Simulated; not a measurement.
# Tb2Cr6B2, PBE: a self-consistent calculation at fixed positions

Program: an electronic-structure code (development build), plane waves with its own PAW datasets. The cell is a known structure type with other elements put in, at an estimated volume. It was generated, and needn't be a real material.

## Input

Lengths are in Å, energies in eV and positions fractional. Keys for the starting density, mixing and convergence are left out.

```yaml
crystal:
  lattice:
    - [4.17585773, 0.0, 4.17585773]
    - [0.0, 4.17585773, 0.0]
    - [4.17585773, 0.0, -4.17585773]
  symmetry: { detect: false, time_reversal: true }
  atoms:
    - { symbol: Tb, position: [0.0, 0.0, 0.0], spin: 6.0 }
    - { symbol: Tb, position: [0.5, 0.0, 0.5], spin: 6.0 }
    - { symbol: Cr, position: [0.25, 0.5, 0.75], spin: 3.0 }
    - { symbol: Cr, position: [0.75, 0.5, 0.25], spin: 3.0 }
    - { symbol: Cr, position: [0.0, 0.0, 0.5], spin: 3.0 }
    - { symbol: Cr, position: [0.5, 0.0, 0.0], spin: 3.0 }
    - { symbol: Cr, position: [0.25, 0.5, 0.25], spin: 3.0 }
    - { symbol: Cr, position: [0.75, 0.5, 0.75], spin: 3.0 }
    - { symbol: B, position: [0.0, 0.5, 0.5] }
    - { symbol: B, position: [0.5, 0.5, 0.0] }
kpoints:
  mp_grid: { grid: [3, 4, 3], shift: [0.5, 0.5, 0.5] }
magnetization:
  spin_polarized: true
scf:
  occupations: { method: fermi_dirac }
  lower_state_search: standard
hamiltonian:
  pseudopotentials: { kind: paw }
  xc: pbe
basis:
  ecutwfc: 420
```

## Result

- Free energy: -40463.1675 eV per cell, -4046.3167 eV per atom (its zero depends on the PAW datasets)
- Energy extrapolated to zero smearing: -40462.8901 eV per cell
- Valence electrons: 128
- k-points at the start of the run: 18
- Spin: collinear
- Total spin moment of the cell: about 9.1 μB

Electrons near each atom are the smooth valence density's integral over a sphere (radii in Å: Tb 1.40, Cr 1.40, B 1.15). The spheres may overlap, only waves up to 11 Å⁻¹ are summed, and the values aren't ionic charges. The spin moments are the program's own, from other spheres that don't overlap.

| Atom | Electrons | Spin moment, μB |
|---|---|---|
| Tb 1 | 16.95 | 6.00 |
| Tb 2 | 16.95 | 6.00 |
| Cr 3 | 13.53 | -1.71 |
| Cr 4 | 13.53 | 1.87 |
| Cr 5 | 13.55 | -1.45 |
| Cr 6 | 13.55 | -1.45 |
| Cr 7 | 13.53 | 1.87 |
| Cr 8 | 13.53 | -1.71 |
| B 9 | 3.28 | 0.04 |
| B 10 | 3.28 | 0.04 |

Long-wave Fourier components of the smooth valence density, as its integral over the cell times exp(-iG·r), in electrons:

| h k l | d, Å | Re | Im |
|---|---|---|---|
| 0 1 0 | 4.176 | 1.91 | 0.00 |
| 1 0 1 | 4.176 | 1.87 | 0.00 |
| 1 0 -1 | 4.176 | 1.87 | 0.00 |
| 0 0 2 | 2.953 | 6.98 | 0.00 |
| 1 1 1 | 2.953 | 7.00 | 0.00 |
| 1 1 -1 | 2.953 | 7.00 | 0.00 |
| 1 -1 1 | 2.953 | 7.00 | 0.00 |
| 1 -1 -1 | 2.953 | 7.00 | 0.00 |
| 2 0 0 | 2.953 | 7.02 | 0.00 |
| 2 0 1 | 2.641 | 0.00 | 0.03 |
| 2 0 -1 | 2.641 | 0.00 | -0.03 |
| 0 1 2 | 2.411 | 64.3 | 0.00 |
| 0 1 -2 | 2.411 | 64.3 | 0.00 |
| 2 1 0 | 2.411 | 64.3 | 0.00 |

This state isn't known to be the ground state. An open f shell has many self-consistent states, and a run often ends in a higher one.
